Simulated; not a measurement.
# Cu2F3I, a composed functional: a self-consistent calculation at fixed positions

Program: an electronic-structure code (development build), plane waves with its own PAW datasets. The cell is a crystal's, with a point defect. It was generated, and needn't be a real material.

## Input

Lengths are in Å, energies in eV and positions fractional. Keys for the starting density, mixing and convergence are left out.

```yaml
crystal:
  lattice:
    - [5.366246, -0.02827, 0.039114]
    - [-0.027962, 5.170347, -0.00934]
    - [-0.422735, -0.004409, 3.721602]
  atoms:
    - { symbol: Cu, position: [0.007311, 0.993494, 0.975738], spin: 1.0 }
    - { symbol: Cu, position: [0.508347, 0.50003, 0.52998], spin: -1.0 }
    - { symbol: F, position: [0.28723, 0.283342, 0.062351], spin: 0.0 }
    - { symbol: F, position: [0.192475, 0.796254, 0.473613], spin: 0.0 }
    - { symbol: I, position: [0.713355, 0.691758, 0.941302], spin: 0.0 }
    - { symbol: F, position: [0.811759, 0.195152, 0.559287], spin: 0.0 }
kpoints:
  mp_grid: { grid: [4, 4, 5], shift: [0, 0, 0] }
magnetization:
  spin_polarized: true
scf:
  occupations: { method: fermi_dirac }
hamiltonian:
  pseudopotentials: { kind: paw }
  xc:
    exchange: pbe
    correlation: pbe
    exx: { coeff: 0.102, omega: 0.305 }
basis:
  ecutwfc: 420
```

## Result

- Free energy: -23184.2310 eV per cell, -3864.0385 eV per atom (its zero depends on the PAW datasets)
- Energy extrapolated to zero smearing: -23184.1842 eV per cell
- Valence electrons: 76
- k-points at the start of the run: 42
- Spin: collinear
- Total spin moment of the cell: about 0.6 μB

Electrons near each atom are the smooth valence density's integral over a sphere (radii in Å: Cu 1.40, F 0.96, I 1.40). The spheres may overlap, only waves up to 11 Å⁻¹ are summed, and the values aren't ionic charges. The spin moments are the program's own, from other spheres that don't overlap.

| Atom | Electrons | Spin moment, μB |
|---|---|---|
| Cu 1 | 18.42 | 0.49 |
| Cu 2 | 18.68 | -0.10 |
| F 3 | 6.65 | 0.03 |
| F 4 | 6.61 | 0.04 |
| I 5 | 15.54 | 0.02 |
| F 6 | 6.64 | 0.07 |

Long-wave Fourier components of the smooth valence density, as its integral over the cell times exp(-iG·r), in electrons:

| h k l | d, Å | Re | Im |
|---|---|---|---|
| 1 0 0 | 5.336 | 0.05 | 7.31 |
| 0 1 0 | 5.170 | -2.30 | 7.39 |
| 1 -1 0 | 3.734 | 39.6 | -3.53 |
| 0 0 1 | 3.725 | 5.08 | 8.52 |
| 1 1 0 | 3.693 | 28.0 | -4.79 |
| 1 0 -1 | 3.218 | 30.5 | 3.99 |
| 0 1 -1 | 3.027 | 23.7 | 5.09 |
| 0 1 1 | 3.017 | 17.9 | 2.99 |
| 1 0 1 | 2.913 | 12.9 | 2.57 |
| 1 -1 -1 | 2.736 | 22.1 | -7.26 |
| 1 1 -1 | 2.728 | -24.4 | -6.85 |
| 2 0 0 | 2.668 | 7.15 | -4.27 |
| 0 2 0 | 2.585 | 7.82 | -3.23 |
| 1 -1 1 | 2.547 | 18.9 | 3.35 |

This state isn't known to be the ground state.
